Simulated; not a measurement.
# Sc3SnB, a composed functional: a self-consistent calculation at fixed positions

Program: an electronic-structure code (development build), plane waves with its own PAW datasets. The cell is strained, with displaced atoms. It was generated, and needn't be a real material.

## Input

Lengths are in Å, energies in eV and positions fractional. Keys for the starting density, mixing and convergence are left out.

```yaml
crystal:
  lattice:
    - [4.640774, -0.044328, -0.032255]
    - [-0.044328, 4.72651, 0.028119]
    - [-0.032255, 0.028119, 4.427211]
  atoms:
    - { symbol: Sc, position: [0.029622, 0.517382, 0.499675] }
    - { symbol: Sc, position: [0.484889, 0.985745, 0.477746] }
    - { symbol: Sc, position: [0.46988, 0.502425, 0.980522] }
    - { symbol: Sn, position: [0.971615, 0.961211, 0.046165] }
    - { symbol: B, position: [0.549683, 0.51572, 0.508679] }
kpoints:
  mp_grid: { grid: [3, 2, 3], shift: [0, 0, 0] }
magnetization:
  spin_polarized: false
scf:
  occupations: { method: fermi_dirac }
hamiltonian:
  pseudopotentials: { kind: paw }
  xc: { preset: r2scan0, exx: 0.087 }
basis:
  ecutwfc: 500
```

## Result

The hybrid ran on the mesh above. Its free energy and density were then corrected to a 4×4×4 mesh, by adding the change that an r2SCAN run showed between the two meshes.

- Free energy: -12618.6932 eV per cell, -2523.7386 eV per atom (its zero depends on the PAW datasets)
- Valence electrons: 50
- k-points at the start of the run: 10
- Spin: not polarised

Electrons near each atom are the smooth valence density's integral over a sphere (radii in Å: Sc 1.40, Sn 1.40, B 1.15). The spheres may overlap, only waves up to 11 Å⁻¹ are summed, and the values aren't ionic charges.

| Atom | Electrons |
|---|---|
| Sc 1 | 9.65 |
| Sc 2 | 9.58 |
| Sc 3 | 9.71 |
| Sn 4 | 12.38 |
| B 5 | 3.05 |

Long-wave Fourier components of the smooth valence density, as its integral over the cell times exp(-iG·r), in electrons:

| h k l | d, Å | Re | Im |
|---|---|---|---|
| 0 1 0 | 4.726 | -0.18 | 4.77 |
| 1 0 0 | 4.640 | 0.11 | -1.25 |
| 0 0 1 | 4.427 | -0.29 | -3.08 |
| 1 -1 0 | 3.342 | 3.80 | 0.93 |
| 1 1 0 | 3.280 | 3.35 | 4.79 |
| 0 1 1 | 3.250 | 4.04 | -3.68 |
| 1 0 -1 | 3.226 | 2.98 | 4.05 |
| 0 1 -1 | 3.211 | 2.63 | 4.85 |
| 1 0 1 | 3.181 | 3.83 | -0.87 |
| 1 -1 -1 | 2.692 | 22.9 | 1.06 |
| 1 -1 1 | 2.644 | 22.0 | 0.00 |
| 1 1 -1 | 2.637 | 20.8 | 4.01 |
| 1 1 1 | 2.634 | 22.1 | 3.28 |
| 0 2 0 | 2.363 | 21.2 | 2.36 |

This state isn't known to be the ground state.
